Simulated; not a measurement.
# Pb2W2Br8, a composed functional: a self-consistent calculation at fixed positions

Program: an electronic-structure code (development build), plane waves with its own PAW datasets. The cell is a known structure type with other elements put in, at an estimated volume. It was generated, and needn't be a real material.

## Input

Lengths are in Å, energies in eV and positions fractional. Keys for the starting density, mixing and convergence are left out.

```yaml
crystal:
  lattice:
    - [0.0, 7.16288654, 0.0]
    - [7.16288654, 0.0, 0.0]
    - [3.58144277, 3.58144277, -7.89871357]
  atoms:
    - { symbol: Pb, position: [0.875, 0.625, 0.75] }
    - { symbol: Pb, position: [0.125, 0.375, 0.25] }
    - { symbol: W, position: [0.375, 0.125, 0.75] }
    - { symbol: W, position: [0.625, 0.875, 0.25] }
    - { symbol: Br, position: [0.1552, 0.2747, 0.914] }
    - { symbol: Br, position: [0.7747, 0.9308, 0.414] }
    - { symbol: Br, position: [0.4308, 0.8113, 0.914] }
    - { symbol: Br, position: [0.3113, 0.6552, 0.414] }
    - { symbol: Br, position: [0.8448, 0.7253, 0.086] }
    - { symbol: Br, position: [0.2253, 0.0692, 0.586] }
    - { symbol: Br, position: [0.5692, 0.1887, 0.086] }
    - { symbol: Br, position: [0.6887, 0.3448, 0.586] }
kpoints:
  mp_grid: { grid: [3, 3, 3], shift: [0.0, 0.0, 0.0] }
magnetization:
  spin_polarized: false
scf:
  occupations: { method: fermi_dirac }
  lower_state_search: "off"
hamiltonian:
  pseudopotentials: { kind: paw }
  xc:
    exchange: { pbe: { weight: 1.0, kappa: 0.985, mu: 0.2378 } }
    correlation: pbesol
basis:
  ecutwfc: 420
```

## Result

- Free energy: -67198.6045 eV per cell, -5599.8837 eV per atom (its zero depends on the PAW datasets)
- Energy extrapolated to zero smearing: -67198.3975 eV per cell
- Valence electrons: 112
- k-points at the start of the run: 6
- Spin: not polarised

Electrons near each atom are the smooth valence density's integral over a sphere (radii in Å: Pb 1.40, W 1.40, Br 1.40). The spheres may overlap, only waves up to 11 Å⁻¹ are summed, and the values aren't ionic charges.

| Atom | Electrons |
|---|---|
| Pb 1 | 11.81 |
| Pb 2 | 11.81 |
| W 3 | 12.78 |
| W 4 | 12.78 |
| Br 5 | 6.21 |
| Br 6 | 6.21 |
| Br 7 | 6.21 |
| Br 8 | 6.21 |
| Br 9 | 6.21 |
| Br 10 | 6.21 |
| Br 11 | 6.21 |
| Br 12 | 6.21 |

Long-wave Fourier components of the smooth valence density, as its integral over the cell times exp(-iG·r), in electrons:

| h k l | d, Å | Re | Im |
|---|---|---|---|
| 0 1 1 | 6.524 | 6.70 | 0.00 |
| 1 0 0 | 6.524 | -6.70 | 0.00 |
| 0 1 0 | 6.524 | 6.70 | 0.00 |
| 1 0 1 | 6.524 | 6.70 | 0.00 |
| 1 1 0 | 4.264 | -40.7 | 0.00 |
| 1 1 2 | 4.264 | 40.7 | 0.00 |
| 1 -1 1 | 4.264 | 40.7 | 0.00 |
| 1 -1 -1 | 4.264 | -40.7 | 0.00 |
| 0 1 2 | 4.243 | -7.00 | 0.00 |
| 0 1 -1 | 4.243 | -7.00 | 0.00 |
| 1 0 2 | 4.243 | 7.00 | 0.00 |
| 1 0 -1 | 4.243 | -7.00 | 0.00 |
| 0 0 2 | 3.949 | -21.8 | 0.00 |
| 0 2 1 | 3.581 | 18.1 | 0.00 |

This state isn't known to be the ground state.
